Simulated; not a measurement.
# Rb2PtCl6, r2SCAN: a self-consistent calculation at fixed positions

Program: an electronic-structure code (development build), plane waves with its own PAW datasets. The cell is strained, with displaced atoms. It was generated, and needn't be a real material.

## Input

Lengths are in Å, energies in eV and positions fractional. Keys for the starting density, mixing and convergence are left out.

```yaml
crystal:
  lattice:
    - [0.020205, 4.827568, 4.808222]
    - [4.81245, 0.019476, 4.808952]
    - [4.825342, 4.841189, 0.006584]
  atoms:
    - { symbol: Rb, position: [0.263151, 0.241165, 0.222767] }
    - { symbol: Rb, position: [0.755928, 0.754146, 0.751355] }
    - { symbol: Pt, position: [0.966117, 0.024312, 0.011262] }
    - { symbol: Cl, position: [0.777162, 0.232596, 0.2238] }
    - { symbol: Cl, position: [0.26714, 0.776063, 0.216395] }
    - { symbol: Cl, position: [0.248317, 0.75943, 0.7602] }
    - { symbol: Cl, position: [0.765596, 0.23859, 0.771709] }
    - { symbol: Cl, position: [0.245744, 0.218861, 0.777822] }
    - { symbol: Cl, position: [0.777118, 0.754482, 0.240654] }
kpoints:
  mp_grid: { grid: [3, 3, 3], shift: [0.0, 0.5, 0.0] }
magnetization:
  spin_polarized: false
scf:
  occupations: { method: fermi_dirac }
  lower_state_search: "off"
hamiltonian:
  pseudopotentials: { kind: paw }
  xc: r2scan
total_charge: 1
basis:
  ecutwfc: 500
```

## Result

- Free energy: -25609.2408 eV per cell, -2845.4712 eV per atom (its zero depends on the PAW datasets)
- Energy extrapolated to zero smearing: -25609.1099 eV per cell
- Valence electrons: 77
- k-points at the start of the run: 14
- Spin: not polarised

Electrons near each atom are the smooth valence density's integral over a sphere (radii in Å: Rb 1.40, Pt 1.40, Cl 1.28). The spheres may overlap, only waves up to 11 Å⁻¹ are summed, and the values aren't ionic charges.

| Atom | Electrons |
|---|---|
| Rb 1 | 7.45 |
| Rb 2 | 7.45 |
| Pt 3 | 17.56 |
| Cl 4 | 6.51 |
| Cl 5 | 6.14 |
| Cl 6 | 6.13 |
| Cl 7 | 6.36 |
| Cl 8 | 6.21 |
| Cl 9 | 6.26 |

Long-wave Fourier components of the smooth valence density, as its integral over the cell times exp(-iG·r), in electrons:

| h k l | d, Å | Re | Im |
|---|---|---|---|
| 1 1 1 | 5.575 | 16.5 | -0.33 |
| 0 0 1 | 5.565 | 20.9 | -0.86 |
| 0 1 0 | 5.545 | 19.1 | -2.09 |
| 1 0 0 | 5.544 | 16.5 | 2.87 |
| 1 0 1 | 4.825 | 12.1 | 0.79 |
| 0 1 1 | 4.809 | 12.2 | -5.03 |
| 1 1 0 | 4.805 | 12.2 | -0.83 |
| 1 1 2 | 3.418 | 13.3 | -0.46 |
| 2 1 1 | 3.407 | 13.3 | 4.19 |
| 0 1 -1 | 3.403 | 13.8 | -2.30 |
| 1 2 1 | 3.402 | 13.1 | -3.18 |
| 1 0 -1 | 3.397 | 12.8 | 2.04 |
| 1 -1 0 | 3.394 | 12.5 | 3.63 |
| 2 1 2 | 2.914 | 11.6 | 1.56 |

This state isn't known to be the ground state.
